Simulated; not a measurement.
# TmS2Na, r2SCAN with spin-orbit coupling: a self-consistent calculation at fixed positions

Program: an electronic-structure code (development build), plane waves with its own PAW datasets. The cell is strained, with displaced atoms. It was generated, and needn't be a real material.

## Input

Lengths are in Å, energies in eV and positions fractional. Keys for the starting density, mixing and convergence are left out.

```yaml
crystal:
  lattice:
    - [4.042065, 0.00151, 0.013196]
    - [-2.019725, 3.497185, -0.011329]
    - [-1.998393, 1.156029, 6.758955]
  atoms:
    - { symbol: Tm, position: [0.963586, 0.986512, 0.999166], spin: 2, spin_axis: [-0.27979, 0.16186, 0.94632] }
    - { symbol: S, position: [0.276909, 0.737868, 0.798215] }
    - { symbol: S, position: [0.760609, 0.217548, 0.239785] }
    - { symbol: Na, position: [0.55061, 0.549139, 0.49457] }
kpoints:
  mp_grid: { grid: [5, 5, 3], shift: [0.5, 0.5, 0.5] }
magnetization:
  noncollinear: true
  spin_orbit: true
scf:
  occupations: { method: methfessel_paxton, width: 0.0112 }
hamiltonian:
  pseudopotentials: { kind: paw_fr }
  xc: r2scan
basis:
  ecutwfc: 500
```

## Result

- Free energy: -16207.4580 eV per cell, -4051.8645 eV per atom (its zero depends on the PAW datasets)
- Energy extrapolated to zero smearing: -16207.4580 eV per cell
- Valence electrons: 44
- k-points at the start of the run: 75
- Spin: spinor wavefunctions
- Total spin moment of the cell: about (-0.6, 0.3, 1.8) μB

Electrons near each atom are the smooth valence density's integral over a sphere (radii in Å: Tm 1.40, S 1.32, Na 1.40). The spheres may overlap, only waves up to 11 Å⁻¹ are summed, and the values aren't ionic charges. The spin moments are the program's own, under a smooth weight round each atom that overlaps its neighbours', so an atom can show some of a neighbour's spin and they needn't add up to the total.

| Atom | Electrons | Spin moment (x, y, z), μB |
|---|---|---|
| Tm 1 | 20.66 | -0.50, 0.29, 1.68 |
| S 2 | 5.43 | -0.01, 0.01, 0.03 |
| S 3 | 5.38 | -0.01, 0.01, 0.04 |
| Na 4 | 8.21 | 0.00, 0.00, 0.00 |

Long-wave Fourier components of the smooth valence density, as its integral over the cell times exp(-iG·r), in electrons:

| h k l | d, Å | Re | Im |
|---|---|---|---|
| 0 0 1 | 6.767 | 14.4 | -0.44 |
| 1 0 0 | 3.453 | 9.31 | 6.04 |
| 0 1 0 | 3.449 | 10.5 | 3.62 |
| 1 -1 -1 | 3.444 | 8.27 | 2.82 |
| 0 0 2 | 3.384 | 17.7 | 2.11 |
| 1 -1 0 | 3.315 | 17.1 | 3.96 |
| 1 0 -1 | 3.305 | 16.2 | 1.26 |
| 0 1 1 | 3.304 | 16.9 | -0.53 |
| 1 0 1 | 2.888 | 25.8 | 0.53 |
| 0 1 -1 | 2.884 | 26.2 | 0.29 |
| 1 -1 -2 | 2.871 | 26.1 | 1.42 |
| 1 -1 1 | 2.660 | 7.31 | 2.30 |
| 0 1 2 | 2.647 | 6.47 | 3.05 |
| 1 0 -2 | 2.646 | 6.94 | 5.39 |

A later search on this cell and these settings reached a state 1.5 meV per atom lower, so the state above isn't the ground state. An open f shell has many self-consistent states, and a run often ends in a higher one.
